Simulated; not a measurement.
# NaPb3, PBE: a self-consistent calculation at fixed positions

Program: an electronic-structure code (development build), plane waves with its own PAW datasets. The cell matches entry 1539524 of the Crystallography Open Database, at 1.016 times its volume per atom.

## Input

Lengths are in Å, energies in eV and positions fractional. Keys for the starting density, mixing and convergence are left out.

```yaml
crystal:
  lattice:
    - [4.910127, 0.0, 0.0]
    - [0.0, 4.910127, 0.0]
    - [0.0, 0.0, 4.910127]
  atoms:
    - { symbol: Na, position: [0.0, 0.0, 0.0] }
    - { symbol: Pb, position: [0.0, 0.5, 0.5] }
    - { symbol: Pb, position: [0.5, 0.0, 0.5] }
    - { symbol: Pb, position: [0.5, 0.5, 0.0] }
kpoints:
  mp_grid: { grid: [4, 4, 4], shift: [0.5, 0.5, 0.5] }
magnetization:
  spin_polarized: false
scf:
  occupations: { method: fermi_dirac, width: 0.0443 }
  lower_state_search: "off"
hamiltonian:
  pseudopotentials: { kind: paw }
  xc: pbe
basis:
  ecutwfc: 420
```

## Result

- Free energy: -37206.0060 eV per cell, -9301.5015 eV per atom (its zero depends on the PAW datasets)
- Energy extrapolated to zero smearing: -37205.9838 eV per cell
- Valence electrons: 51
- k-points at the start of the run: 4
- Spin: not polarised

Electrons near each atom are the smooth valence density's integral over a sphere (radii in Å: Na 1.40, Pb 1.40). The spheres may overlap, only waves up to 11 Å⁻¹ are summed, and the values aren't ionic charges.

| Atom | Electrons |
|---|---|
| Na 1 | 8.27 |
| Pb 2 | 11.98 |
| Pb 3 | 11.98 |
| Pb 4 | 11.98 |

Long-wave Fourier components of the smooth valence density, as its integral over the cell times exp(-iG·r), in electrons:

| h k l | d, Å | Re | Im |
|---|---|---|---|
| 0 0 1 | 4.910 | -2.97 | 0.00 |
| 0 1 0 | 4.910 | -2.97 | 0.00 |
| 1 0 0 | 4.910 | -2.97 | 0.00 |
| 0 1 1 | 3.472 | -1.60 | 0.00 |
| 0 1 -1 | 3.472 | -1.60 | 0.00 |
| 1 0 1 | 3.472 | -1.60 | 0.00 |
| 1 0 -1 | 3.472 | -1.60 | 0.00 |
| 1 1 0 | 3.472 | -1.60 | 0.00 |
| 1 -1 0 | 3.472 | -1.60 | 0.00 |
| 1 1 1 | 2.835 | 27.5 | 0.00 |
| 1 1 -1 | 2.835 | 27.5 | 0.00 |
| 1 -1 1 | 2.835 | 27.5 | 0.00 |
| 1 -1 -1 | 2.835 | 27.5 | 0.00 |
| 0 0 2 | 2.455 | 23.6 | 0.00 |

This state isn't known to be the ground state.
